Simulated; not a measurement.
# HoBaFe2O5, PBE: a self-consistent calculation at fixed positions

Program: an electronic-structure code (development build), plane waves with its own PAW datasets. The cell matches entry 4113922 of the Crystallography Open Database, at 0.989 times its volume per atom.

## Input

Lengths are in Å, energies in eV and positions fractional. Keys for the starting density, mixing and convergence are left out.

```yaml
crystal:
  lattice:
    - [3.918311, 0.0, 0.0]
    - [0.0, 3.904104, 0.0]
    - [0.0, 0.0, 7.534021]
  atoms:
    - { symbol: Ho, position: [0.0, 0.0, 0.5] }
    - { symbol: Ba, position: [0.0, 0.0, 0.0] }
    - { symbol: Fe, position: [0.5, 0.5, 0.26421] }
    - { symbol: Fe, position: [0.5, 0.5, 0.73579] }
    - { symbol: O, position: [0.5, 0.5, 0.0] }
    - { symbol: O, position: [0.5, 0.0, 0.3143] }
    - { symbol: O, position: [0.5, 0.0, 0.6857] }
    - { symbol: O, position: [0.0, 0.5, 0.3129] }
    - { symbol: O, position: [0.0, 0.5, 0.6871] }
kpoints:
  mp_grid: { grid: [5, 5, 3], shift: [0.0, 0.5, 0.0] }
magnetization:
  spin_polarized: false
scf:
  occupations: { method: fermi_dirac, width: 0.034 }
  lower_state_search: "off"
hamiltonian:
  pseudopotentials: { kind: paw }
  xc: pbe
basis:
  ecutwfc: 420
```

## Result

- Free energy: -29069.1499 eV per cell, -3229.9055 eV per atom (its zero depends on the PAW datasets)
- Energy extrapolated to zero smearing: -29069.0865 eV per cell
- Valence electrons: 93
- k-points at the start of the run: 18
- Spin: not polarised

Electrons near each atom are the smooth valence density's integral over a sphere (radii in Å: Ho 1.40, Ba 1.40, Fe 1.40, O 0.95). The spheres may overlap, only waves up to 11 Å⁻¹ are summed, and the values aren't ionic charges.

| Atom | Electrons |
|---|---|
| Ho 1 | 19.00 |
| Ba 2 | 7.40 |
| Fe 3 | 16.11 |
| Fe 4 | 16.11 |
| O 5 | 5.63 |
| O 6 | 5.65 |
| O 7 | 5.65 |
| O 8 | 5.65 |
| O 9 | 5.65 |

Long-wave Fourier components of the smooth valence density, as its integral over the cell times exp(-iG·r), in electrons:

| h k l | d, Å | Re | Im |
|---|---|---|---|
| 0 0 1 | 7.534 | -16.9 | 0.00 |
| 1 0 0 | 3.918 | -9.87 | 0.00 |
| 0 1 0 | 3.904 | -9.87 | 0.00 |
| 0 0 2 | 3.767 | -13.5 | 0.00 |
| 1 0 1 | 3.476 | -13.2 | 0.00 |
| 1 0 -1 | 3.476 | -13.2 | 0.00 |
| 0 1 1 | 3.466 | -13.3 | 0.00 |
| 0 1 -1 | 3.466 | -13.3 | 0.00 |
| 1 1 0 | 2.766 | 24.6 | 0.00 |
| 1 -1 0 | 2.766 | 24.6 | 0.00 |
| 1 0 2 | 2.716 | 32.2 | 0.00 |
| 1 0 -2 | 2.716 | 32.2 | 0.00 |
| 0 1 2 | 2.711 | 32.4 | 0.00 |
| 0 1 -2 | 2.711 | 32.4 | 0.00 |

This state isn't known to be the ground state.
